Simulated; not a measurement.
# SbCl6Rb2, RPBE with spin-orbit coupling: a self-consistent calculation at fixed positions

Program: an electronic-structure code (development build), plane waves with its own PAW datasets. The cell matches entry 1518096 of the Crystallography Open Database, at 0.978 times its volume per atom.

## Input

Lengths are in Å, energies in eV and positions fractional. Keys for the starting density, mixing and convergence are left out.

```yaml
crystal:
  lattice:
    - [0.0, 5.033033, 5.033033]
    - [5.033033, 0.0, 5.033033]
    - [5.033033, 5.033033, 0.0]
  atoms:
    - { symbol: Sb, position: [0.0, 0.0, 0.0] }
    - { symbol: Cl, position: [0.7603, 0.2397, 0.2397] }
    - { symbol: Cl, position: [0.2397, 0.7603, 0.2397] }
    - { symbol: Cl, position: [0.2397, 0.7603, 0.7603] }
    - { symbol: Cl, position: [0.7603, 0.2397, 0.7603] }
    - { symbol: Cl, position: [0.2397, 0.2397, 0.7603] }
    - { symbol: Cl, position: [0.7603, 0.7603, 0.2397] }
    - { symbol: Rb, position: [0.25, 0.25, 0.25] }
    - { symbol: Rb, position: [0.75, 0.75, 0.75] }
kpoints:
  mp_grid: { grid: [3, 3, 3], shift: [0.0, 0.0, 0.0] }
magnetization:
  noncollinear: true
  spin_orbit: true
scf:
  occupations: { method: fermi_dirac }
hamiltonian:
  pseudopotentials: { kind: paw_fr }
  xc: rpbe
basis:
  ecutwfc: 420
```

## Result

- Free energy: -19555.7060 eV per cell, -2172.8562 eV per atom (its zero depends on the PAW datasets)
- Energy extrapolated to zero smearing: -19555.6605 eV per cell
- Valence electrons: 75
- k-points at the start of the run: 4
- Spin: spinor wavefunctions, with every site's spin moment under 0.01 μB

Electrons near each atom are the smooth valence density's integral over a sphere (radii in Å: Sb 1.40, Cl 1.28, Rb 1.40). The spheres may overlap, only waves up to 11 Å⁻¹ are summed, and the values aren't ionic charges.

| Atom | Electrons |
|---|---|
| Sb 1 | 13.26 |
| Cl 2 | 6.27 |
| Cl 3 | 6.27 |
| Cl 4 | 6.27 |
| Cl 5 | 6.27 |
| Cl 6 | 6.27 |
| Cl 7 | 6.27 |
| Rb 8 | 7.45 |
| Rb 9 | 7.45 |

Long-wave Fourier components of the smooth valence density, as its integral over the cell times exp(-iG·r), in electrons:

| h k l | d, Å | Re | Im |
|---|---|---|---|
| 0 0 1 | 5.812 | 14.8 | 0.00 |
| 0 1 0 | 5.812 | 14.8 | 0.00 |
| 1 0 0 | 5.812 | 14.8 | 0.00 |
| 1 1 1 | 5.812 | 14.8 | 0.00 |
| 0 1 1 | 5.033 | 10.0 | 0.00 |
| 1 0 1 | 5.033 | 10.0 | 0.00 |
| 1 1 0 | 5.033 | 10.0 | 0.00 |
| 0 1 -1 | 3.559 | 11.4 | 0.00 |
| 1 0 -1 | 3.559 | 11.4 | 0.00 |
| 1 1 2 | 3.559 | 11.4 | 0.00 |
| 1 2 1 | 3.559 | 11.4 | 0.00 |
| 1 -1 0 | 3.559 | 11.4 | 0.00 |
| 2 1 1 | 3.559 | 11.4 | 0.00 |
| 0 1 2 | 3.035 | 8.36 | 0.00 |

This state isn't known to be the ground state.
